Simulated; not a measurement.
# Mo2F11Ba2Cs, PBE: a self-consistent calculation at fixed positions

Program: an electronic-structure code (development build), plane waves with its own PAW datasets. The cell is a known structure type with other elements put in, at an estimated volume. It was generated, and needn't be a real material.

## Input

Lengths are in Å, energies in eV and positions fractional. Keys for the starting density, mixing and convergence are left out.

```yaml
crystal:
  lattice:
    - [0.0, 6.084906, 0.0]
    - [6.084906, 0.0, 0.0]
    - [3.042453, 3.042453, -7.586011]
  atoms:
    - { symbol: Mo, position: [0.6258, 0.6258, 0.7484] }
    - { symbol: Mo, position: [0.3742, 0.3742, 0.2516] }
    - { symbol: F, position: [0.5865, 0.5865, 0.269] }
    - { symbol: F, position: [0.5865, 0.1445, 0.269] }
    - { symbol: F, position: [0.1445, 0.1445, 0.269] }
    - { symbol: F, position: [0.1445, 0.5865, 0.269] }
    - { symbol: F, position: [0.4135, 0.8555, 0.731] }
    - { symbol: F, position: [0.4135, 0.4135, 0.731] }
    - { symbol: F, position: [0.8555, 0.4135, 0.731] }
    - { symbol: F, position: [0.8555, 0.8555, 0.731] }
    - { symbol: F, position: [0.2485, 0.2485, 0.503] }
    - { symbol: F, position: [0.7515, 0.7515, 0.497] }
    - { symbol: F, position: [0.5, 0.5, 0.0] }
    - { symbol: Ba, position: [0.75, 0.25, 0.5] }
    - { symbol: Ba, position: [0.25, 0.75, 0.5] }
    - { symbol: Cs, position: [0.0, 0.0, 0.0] }
kpoints:
  mp_grid: { grid: [3, 3, 3], shift: [0.0, 0.0, 0.0] }
magnetization:
  spin_polarized: false
scf:
  occupations: { method: fermi_dirac }
  lower_state_search: "off"
hamiltonian:
  pseudopotentials: { kind: paw }
  xc: pbe
basis:
  ecutwfc: 420
```

## Result

- Free energy: -36386.1063 eV per cell, -2274.1316 eV per atom (its zero depends on the PAW datasets)
- Energy extrapolated to zero smearing: -36385.9196 eV per cell
- Valence electrons: 134
- k-points at the start of the run: 6
- Spin: not polarised

Electrons near each atom are the smooth valence density's integral over a sphere (radii in Å: Mo 1.40, F 0.96, Ba 1.40, Cs 1.40). The spheres may overlap, only waves up to 11 Å⁻¹ are summed, and the values aren't ionic charges.

| Atom | Electrons |
|---|---|
| Mo 1 | 14.02 |
| Mo 2 | 14.02 |
| F 3 | 6.78 |
| F 4 | 6.78 |
| F 5 | 6.78 |
| F 6 | 6.78 |
| F 7 | 6.78 |
| F 8 | 6.78 |
| F 9 | 6.78 |
| F 10 | 6.78 |
| F 11 | 6.77 |
| F 12 | 6.77 |
| F 13 | 6.83 |
| Ba 14 | 7.34 |
| Ba 15 | 7.34 |
| Cs 16 | 6.69 |

Long-wave Fourier components of the smooth valence density, as its integral over the cell times exp(-iG·r), in electrons:

| h k l | d, Å | Re | Im |
|---|---|---|---|
| 0 0 1 | 7.586 | -22.4 | 0.00 |
| 0 1 0 | 5.648 | -22.6 | 0.00 |
| 0 1 1 | 5.648 | -22.6 | 0.00 |
| 1 0 0 | 5.648 | -22.6 | 0.00 |
| 1 0 1 | 5.648 | -22.6 | 0.00 |
| 1 1 1 | 4.303 | 34.7 | 0.00 |
| 1 -1 0 | 4.303 | 34.7 | 0.00 |
| 0 1 2 | 3.889 | 19.0 | 0.00 |
| 0 1 -1 | 3.889 | 19.0 | 0.00 |
| 1 0 2 | 3.889 | 19.0 | 0.00 |
| 1 0 -1 | 3.889 | 19.0 | 0.00 |
| 0 0 2 | 3.793 | -33.7 | 0.00 |
| 1 1 0 | 3.743 | 7.48 | 0.00 |
| 1 1 2 | 3.743 | 7.48 | 0.00 |

This state isn't known to be the ground state.
